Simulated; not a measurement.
# PtRhCl2, r2SCAN: a self-consistent calculation at fixed positions

Program: an electronic-structure code (development build), plane waves with its own PAW datasets. The cell is a known structure type with other elements put in, at an estimated volume. It was generated, and needn't be a real material.

## Input

Lengths are in Å, energies in eV and positions fractional. Keys for the starting density, mixing and convergence are left out.

```yaml
crystal:
  lattice:
    - [4.47241479, 0.0, 0.0]
    - [1.48041074, 4.22029512, 0.0]
    - [1.48041074, 1.04954129, 4.08770897]
  atoms:
    - { symbol: Pt, position: [0.5, 0.5, 0.5] }
    - { symbol: Rh, position: [0.0, 0.0, 0.0] }
    - { symbol: Cl, position: [0.2913, 0.2913, 0.2913] }
    - { symbol: Cl, position: [0.7087, 0.7087, 0.7087] }
kpoints:
  mp_grid: { grid: [5, 5, 5], shift: [0.5, 0.5, 0.5] }
magnetization:
  spin_polarized: false
scf:
  occupations: { method: methfessel_paxton, width: 0.0584 }
  lower_state_search: "off"
hamiltonian:
  pseudopotentials: { kind: paw }
  xc: r2scan
basis:
  ecutwfc: 500
```

## Result

- Free energy: -21115.6033 eV per cell, -5278.9008 eV per atom (its zero depends on the PAW datasets)
- Energy extrapolated to zero smearing: -21115.6027 eV per cell
- Valence electrons: 49
- k-points at the start of the run: 19
- Spin: not polarised

Electrons near each atom are the smooth valence density's integral over a sphere (radii in Å: Pt 1.40, Rh 1.40, Cl 1.28). The spheres may overlap, only waves up to 11 Å⁻¹ are summed, and the values aren't ionic charges.

| Atom | Electrons |
|---|---|
| Pt 1 | 17.34 |
| Rh 2 | 15.67 |
| Cl 3 | 6.46 |
| Cl 4 | 6.46 |

Long-wave Fourier components of the smooth valence density, as its integral over the cell times exp(-iG·r), in electrons:

| h k l | d, Å | Re | Im |
|---|---|---|---|
| 0 0 1 | 4.088 | -2.94 | 0.00 |
| 1 0 0 | 4.088 | -2.94 | 0.00 |
| 0 1 0 | 4.088 | -2.94 | 0.00 |
| 1 0 1 | 3.335 | 16.6 | 0.00 |
| 1 1 0 | 3.335 | 16.6 | 0.00 |
| 0 1 1 | 3.335 | 16.6 | 0.00 |
| 1 1 1 | 3.329 | 5.15 | 0.00 |
| 0 1 -1 | 2.587 | 24.0 | 0.00 |
| 1 0 -1 | 2.587 | 24.0 | 0.00 |
| 1 -1 0 | 2.587 | 24.0 | 0.00 |
| 1 1 -1 | 2.186 | -0.65 | 0.00 |
| 1 -1 1 | 2.186 | -0.65 | 0.00 |
| 1 -1 -1 | 2.186 | -0.65 | 0.00 |
| 1 1 2 | 2.181 | 17.0 | 0.00 |

This state isn't known to be the ground state.
